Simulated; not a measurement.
# O6FK6C2, r2SCAN: a self-consistent calculation at fixed positions

Program: an electronic-structure code (development build), plane waves with its own PAW datasets. The cell is a crystal's, with a point defect. It was generated, and needn't be a real material.

## Input

Lengths are in Å, energies in eV and positions fractional. Keys for the starting density, mixing and convergence are left out.

```yaml
crystal:
  lattice:
    - [3.459136, 2.110906, 5.298779]
    - [-3.640113, 2.261257, 5.362706]
    - [0.039719, -4.400759, 5.34195]
  atoms:
    - { symbol: O, position: [0.912322, 0.74675, 0.583705] }
    - { symbol: O, position: [0.585244, 0.928728, 0.741909] }
    - { symbol: O, position: [0.754622, 0.582761, 0.9192] }
    - { symbol: O, position: [0.069249, 0.246284, 0.437905] }
    - { symbol: O, position: [0.424782, 0.088814, 0.242439] }
    - { symbol: O, position: [0.235034, 0.433897, 0.074182] }
    - { symbol: F, position: [0.997446, 0.00762, 0.000775] }
    - { symbol: K, position: [0.304448, 0.757894, 0.185816] }
    - { symbol: K, position: [0.188293, 0.304738, 0.750031] }
    - { symbol: K, position: [0.774226, 0.172643, 0.316262] }
    - { symbol: K, position: [0.680459, 0.242066, 0.823515] }
    - { symbol: K, position: [0.803884, 0.695716, 0.269287] }
    - { symbol: K, position: [0.226603, 0.799756, 0.701204] }
    - { symbol: C, position: [0.770435, 0.728892, 0.744611] }
    - { symbol: C, position: [0.260269, 0.241859, 0.244907] }
kpoints:
  mp_grid: { grid: [3, 3, 3], shift: [0.5, 0.0, 0.5] }
magnetization:
  spin_polarized: false
scf:
  occupations: { method: fermi_dirac, width: 0.1288 }
  lower_state_search: "off"
hamiltonian:
  pseudopotentials: { kind: paw }
  xc: r2scan
basis:
  ecutwfc: 500
```

## Result

- Free energy: -13985.5974 eV per cell, -932.3732 eV per atom (its zero depends on the PAW datasets)
- Energy extrapolated to zero smearing: -13985.5225 eV per cell
- Valence electrons: 105
- k-points at the start of the run: 14
- Spin: not polarised

Electrons near each atom are the smooth valence density's integral over a sphere (radii in Å: O 0.95, F 0.96, K 1.40, C 1.06). The spheres may overlap, only waves up to 11 Å⁻¹ are summed, and the values aren't ionic charges.

| Atom | Electrons |
|---|---|
| O 1 | 6.27 |
| O 2 | 5.89 |
| O 3 | 6.06 |
| O 4 | 5.82 |
| O 5 | 6.24 |
| O 6 | 5.85 |
| F 7 | 6.76 |
| K 8 | 7.88 |
| K 9 | 7.89 |
| K 10 | 7.89 |
| K 11 | 7.89 |
| K 12 | 7.88 |
| K 13 | 7.87 |
| C 14 | 6.68 |
| C 15 | 6.01 |

Long-wave Fourier components of the smooth valence density, as its integral over the cell times exp(-iG·r), in electrons:

| h k l | d, Å | Re | Im |
|---|---|---|---|
| 0 0 1 | 6.096 | 6.59 | 1.15 |
| 0 1 0 | 5.935 | 7.67 | 0.07 |
| 1 0 0 | 5.700 | 9.36 | 0.86 |
| 1 1 1 | 5.334 | 6.00 | -0.39 |
| 1 1 0 | 5.073 | -9.06 | 1.85 |
| 1 0 1 | 4.942 | -9.27 | -1.33 |
| 0 1 1 | 4.913 | -8.13 | -1.90 |
| 0 1 -1 | 3.802 | 1.38 | 0.52 |
| 1 0 -1 | 3.665 | 0.34 | -2.36 |
| 1 -1 0 | 3.547 | 1.85 | 0.65 |
| 1 1 2 | 3.425 | 19.6 | -0.72 |
| 1 2 1 | 3.407 | 19.5 | -0.98 |
| 2 1 1 | 3.325 | 20.1 | -0.29 |
| 1 1 -1 | 3.221 | 7.76 | 1.21 |

This state isn't known to be the ground state.
